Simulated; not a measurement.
# Rh2Se4, PBE: a self-consistent calculation at fixed positions

Program: an electronic-structure code (development build), plane waves with its own PAW datasets. The cell is a known structure type with other elements put in, then strained and with its atoms displaced. It was generated, and needn't be a real material.

## Input

Lengths are in Å, energies in eV and positions fractional. Keys for the starting density, mixing and convergence are left out.

```yaml
crystal:
  lattice:
    - [3.962736, 0.011143, 0.013734]
    - [0.011143, 3.950773, 8.8e-05]
    - [0.027732, 0.000177, 7.958257]
  atoms:
    - { symbol: Rh, position: [0.982237, 0.961145, 0.00865] }
    - { symbol: Rh, position: [0.498098, 0.455618, 0.467637] }
    - { symbol: Se, position: [0.972327, 0.013609, 0.402056] }
    - { symbol: Se, position: [0.490906, 0.515863, 0.115025] }
    - { symbol: Se, position: [0.519505, 0.011657, 0.759967] }
    - { symbol: Se, position: [0.021313, 0.516288, 0.730582] }
kpoints:
  mp_grid: { grid: [5, 5, 3], shift: [0.5, 0.0, 0.5] }
magnetization:
  spin_polarized: false
scf:
  occupations: { method: fermi_dirac }
  lower_state_search: "off"
hamiltonian:
  pseudopotentials: { kind: paw }
  xc: pbe
basis:
  ecutwfc: 420
```

## Result

- Free energy: -34680.4267 eV per cell, -5780.0711 eV per atom (its zero depends on the PAW datasets)
- Energy extrapolated to zero smearing: -34680.3496 eV per cell
- Valence electrons: 98
- k-points at the start of the run: 38
- Spin: not polarised

Electrons near each atom are the smooth valence density's integral over a sphere (radii in Å: Rh 1.40, Se 1.40). The spheres may overlap, only waves up to 11 Å⁻¹ are summed, and the values aren't ionic charges.

| Atom | Electrons |
|---|---|
| Rh 1 | 15.86 |
| Rh 2 | 15.90 |
| Se 3 | 14.74 |
| Se 4 | 14.71 |
| Se 5 | 14.79 |
| Se 6 | 14.80 |

Long-wave Fourier components of the smooth valence density, as its integral over the cell times exp(-iG·r), in electrons:

| h k l | d, Å | Re | Im |
|---|---|---|---|
| 0 0 1 | 7.958 | -1.57 | 7.12 |
| 0 0 2 | 3.979 | 5.77 | 1.63 |
| 1 0 0 | 3.963 | -0.27 | 2.61 |
| 0 1 0 | 3.951 | 0.17 | 0.10 |
| 1 0 1 | 3.557 | 4.06 | 2.38 |
| 0 1 1 | 3.539 | 5.96 | 10.5 |
| 0 1 -1 | 3.539 | 7.27 | 4.92 |
| 1 0 -1 | 3.537 | 2.22 | -3.21 |
| 1 0 2 | 2.818 | 0.45 | 12.7 |
| 1 1 0 | 2.806 | 19.4 | 11.4 |
| 0 1 2 | 2.804 | 6.30 | 18.2 |
| 0 1 -2 | 2.804 | -0.88 | -19.4 |
| 1 0 -2 | 2.798 | 5.62 | -9.38 |
| 1 -1 0 | 2.790 | 19.1 | 1.04 |

This state isn't known to be the ground state.
